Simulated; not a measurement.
# Zr2CrCl4, r2SCAN: a self-consistent calculation at fixed positions

Program: an electronic-structure code (development build), plane waves with its own PAW datasets. The cell is a known structure type with other elements put in, at an estimated volume. It was generated, and needn't be a real material.

## Input

Lengths are in Å, energies in eV and positions fractional. Keys for the starting density, mixing and convergence are left out.

```yaml
crystal:
  lattice:
    - [0.0, 4.701161, 0.0]
    - [4.701161, 0.0, 0.0]
    - [2.35058, 2.35058, -7.208538]
  atoms:
    - { symbol: Zr, position: [0.362, 0.362, 0.276] }
    - { symbol: Zr, position: [0.638, 0.638, 0.724] }
    - { symbol: Cr, position: [0.0, 0.0, 0.0] }
    - { symbol: Cl, position: [0.6544, 0.1544, 0.6912] }
    - { symbol: Cl, position: [0.1544, 0.6544, 0.6912] }
    - { symbol: Cl, position: [0.3456, 0.8456, 0.3088] }
    - { symbol: Cl, position: [0.8456, 0.3456, 0.3088] }
kpoints:
  mp_grid: { grid: [4, 4, 3], shift: [0.0, 0.0, 0.5] }
magnetization:
  spin_polarized: false
scf:
  occupations: { method: fermi_dirac }
  lower_state_search: "off"
hamiltonian:
  pseudopotentials: { kind: paw }
  xc: r2scan
basis:
  ecutwfc: 500
```

## Result

- Free energy: -16105.7020 eV per cell, -2300.8146 eV per atom (its zero depends on the PAW datasets)
- Energy extrapolated to zero smearing: -16105.5644 eV per cell
- Valence electrons: 66
- k-points at the start of the run: 17
- Spin: not polarised

Electrons near each atom are the smooth valence density's integral over a sphere (radii in Å: Zr 1.40, Cr 1.40, Cl 1.28). The spheres may overlap, only waves up to 11 Å⁻¹ are summed, and the values aren't ionic charges.

| Atom | Electrons |
|---|---|
| Zr 1 | 10.27 |
| Zr 2 | 10.27 |
| Cr 3 | 12.62 |
| Cl 4 | 6.46 |
| Cl 5 | 6.46 |
| Cl 6 | 6.46 |
| Cl 7 | 6.46 |

Long-wave Fourier components of the smooth valence density, as its integral over the cell times exp(-iG·r), in electrons:

| h k l | d, Å | Re | Im |
|---|---|---|---|
| 0 0 1 | 7.208 | 0.70 | 0.00 |
| 0 1 0 | 4.470 | 0.43 | 0.00 |
| 0 1 1 | 4.470 | 0.43 | 0.00 |
| 1 0 0 | 4.470 | 0.43 | 0.00 |
| 1 0 1 | 4.470 | 0.43 | 0.00 |
| 0 0 2 | 3.604 | -15.8 | 0.00 |
| 0 1 2 | 3.361 | 21.3 | 0.00 |
| 0 1 -1 | 3.361 | 21.3 | 0.00 |
| 1 0 2 | 3.361 | 21.3 | 0.00 |
| 1 0 -1 | 3.361 | 21.3 | 0.00 |
| 1 1 1 | 3.324 | 7.13 | 0.00 |
| 1 -1 0 | 3.324 | 7.13 | 0.00 |
| 1 1 0 | 3.019 | 12.7 | 0.00 |
| 1 1 2 | 3.019 | 12.7 | 0.00 |

This state isn't known to be the ground state.
